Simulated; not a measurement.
# O2NaCu, a composed functional: a self-consistent calculation at fixed positions

Program: an electronic-structure code (development build), plane waves with its own PAW datasets. The cell is strained, with displaced atoms. It was generated, and needn't be a real material.

## Input

Lengths are in Å, energies in eV and positions fractional. Keys for the starting density, mixing and convergence are left out.

```yaml
crystal:
  lattice:
    - [2.853396, 0.031339, -0.025128]
    - [1.486152, 5.250251, 0.05279]
    - [1.395729, 0.02173, 3.267711]
  atoms:
    - { symbol: O, position: [0.377287, 0.237312, 0.960982] }
    - { symbol: O, position: [0.605554, 0.746842, 0.098134] }
    - { symbol: Na, position: [0.985107, 0.516376, 0.512657] }
    - { symbol: Cu, position: [0.017883, 0.97275, 0.966257], spin: 1.0 }
kpoints:
  mp_grid: { grid: [4, 2, 3], shift: [0, 0, 0] }
magnetization:
  spin_polarized: true
scf:
  occupations: { method: fermi_dirac, width: 0.0558 }
hamiltonian:
  pseudopotentials: { kind: paw }
  xc:
    exchange: pbe
    correlation: pbe
    exx: { coeff: 0.11, omega: 0.298 }
basis:
  ecutwfc: 420
```

## Result

The hybrid ran on the mesh above. Its free energy and density were then corrected to a 7×4×6 mesh, by adding the change that a PBE run showed between the two meshes.

- Free energy: -9244.0610 eV per cell, -2311.0152 eV per atom (its zero depends on the PAW datasets)
- Valence electrons: 40
- k-points at the start of the run: 14
- Spin: collinear, with every site's spin moment under 0.01 μB

Electrons near each atom are the smooth valence density's integral over a sphere (radii in Å: O 0.95, Na 1.40, Cu 1.40). The spheres may overlap, only waves up to 11 Å⁻¹ are summed, and the values aren't ionic charges.

| Atom | Electrons |
|---|---|
| O 1 | 5.52 |
| O 2 | 5.63 |
| Na 3 | 8.51 |
| Cu 4 | 19.06 |

Long-wave Fourier components of the smooth valence density, as its integral over the cell times exp(-iG·r), in electrons:

| h k l | d, Å | Re | Im |
|---|---|---|---|
| 0 1 0 | 5.234 | 9.25 | 3.71 |
| 0 0 1 | 3.280 | 16.1 | 2.08 |
| 0 1 1 | 2.797 | 23.0 | 3.53 |
| 0 1 -1 | 2.761 | 17.0 | -1.41 |
| 0 2 0 | 2.617 | 10.8 | 2.44 |
| 1 1 0 | 2.563 | 1.71 | 0.25 |
| 1 0 0 | 2.545 | 13.5 | -1.21 |
| 1 1 1 | 2.537 | 11.7 | 3.59 |
| 1 0 1 | 2.506 | 3.81 | 1.68 |
| 1 2 0 | 2.117 | 21.7 | 2.77 |
| 1 2 1 | 2.111 | 7.54 | 6.04 |
| 1 -1 0 | 2.087 | 9.91 | -4.36 |
| 0 2 1 | 2.060 | -0.78 | 8.10 |
| 1 -1 1 | 2.058 | 22.6 | -1.21 |

This state isn't known to be the ground state.
